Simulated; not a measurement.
# Be2K2F8Cd, r2SCAN: a self-consistent calculation at fixed positions

Program: an electronic-structure code (development build), plane waves with its own PAW datasets. The cell is a known structure type with other elements put in, then strained and with its atoms displaced. It was generated, and needn't be a real material.

## Input

Lengths are in Å, energies in eV and positions fractional. Keys for the starting density, mixing and convergence are left out.

```yaml
crystal:
  lattice:
    - [5.401765, -2.5e-05, 0.00554]
    - [-2.700904, 4.680158, -0.009885]
    - [-2.69395, 1.549766, 6.713084]
  atoms:
    - { symbol: Be, position: [0.409842, 0.589151, 0.228825] }
    - { symbol: Be, position: [0.583275, 0.401796, 0.779935] }
    - { symbol: K, position: [0.212158, 0.799054, 0.621253] }
    - { symbol: K, position: [0.800405, 0.207028, 0.381149] }
    - { symbol: F, position: [0.327009, 0.6718, 0.991261] }
    - { symbol: F, position: [0.671638, 0.328918, 0.010491] }
    - { symbol: Cd, position: [0.005876, 0.998411, 0.005497] }
    - { symbol: F, position: [0.284282, 0.718113, 0.298348] }
    - { symbol: F, position: [0.278563, 0.262394, 0.295358] }
    - { symbol: F, position: [0.732975, 0.720142, 0.29497] }
    - { symbol: F, position: [0.732977, 0.282814, 0.711031] }
    - { symbol: F, position: [0.265795, 0.269652, 0.711938] }
    - { symbol: F, position: [0.721607, 0.739138, 0.705459] }
kpoints:
  mp_grid: { grid: [4, 4, 3], shift: [0.0, 0.0, 0.0] }
magnetization:
  spin_polarized: false
scf:
  occupations: { method: fermi_dirac }
  lower_state_search: "off"
hamiltonian:
  pseudopotentials: { kind: paw }
  xc: r2scan
basis:
  ecutwfc: 500
```

## Result

- Free energy: -18034.5740 eV per cell, -1387.2749 eV per atom (its zero depends on the PAW datasets)
- Energy extrapolated to zero smearing: -18034.5740 eV per cell
- Valence electrons: 98
- k-points at the start of the run: 26
- Spin: not polarised

Electrons near each atom are the smooth valence density's integral over a sphere (radii in Å: Be 1.31, K 1.40, F 0.96, Cd 1.40). The spheres may overlap, only waves up to 11 Å⁻¹ are summed, and the values aren't ionic charges.

| Atom | Electrons |
|---|---|
| Be 1 | 6.77 |
| Be 2 | 6.49 |
| K 3 | 7.87 |
| K 4 | 7.86 |
| F 5 | 6.76 |
| F 6 | 6.78 |
| Cd 7 | 18.12 |
| F 8 | 6.80 |
| F 9 | 6.80 |
| F 10 | 6.80 |
| F 11 | 6.78 |
| F 12 | 6.81 |
| F 13 | 6.78 |

Long-wave Fourier components of the smooth valence density, as its integral over the cell times exp(-iG·r), in electrons:

| h k l | d, Å | Re | Im |
|---|---|---|---|
| 0 0 1 | 6.718 | 9.73 | -0.41 |
| 0 1 0 | 4.562 | 6.79 | 0.03 |
| 1 0 0 | 4.558 | 6.50 | -0.68 |
| 1 -1 -1 | 4.554 | 5.35 | -0.32 |
| 1 -1 0 | 4.249 | 11.9 | -0.26 |
| 1 0 -1 | 4.243 | 12.1 | -0.32 |
| 0 1 1 | 4.240 | 12.0 | -0.23 |
| 0 1 -1 | 3.434 | 3.94 | -0.37 |
| 1 0 1 | 3.429 | 4.25 | -0.55 |
| 1 -1 -2 | 3.423 | 4.16 | -0.02 |
| 0 0 2 | 3.359 | -4.56 | 0.02 |
| 1 -1 1 | 3.059 | 16.7 | -1.80 |
| 1 0 -2 | 3.053 | 16.2 | 0.42 |
| 0 1 2 | 3.050 | 16.9 | -0.88 |

This state isn't known to be the ground state.
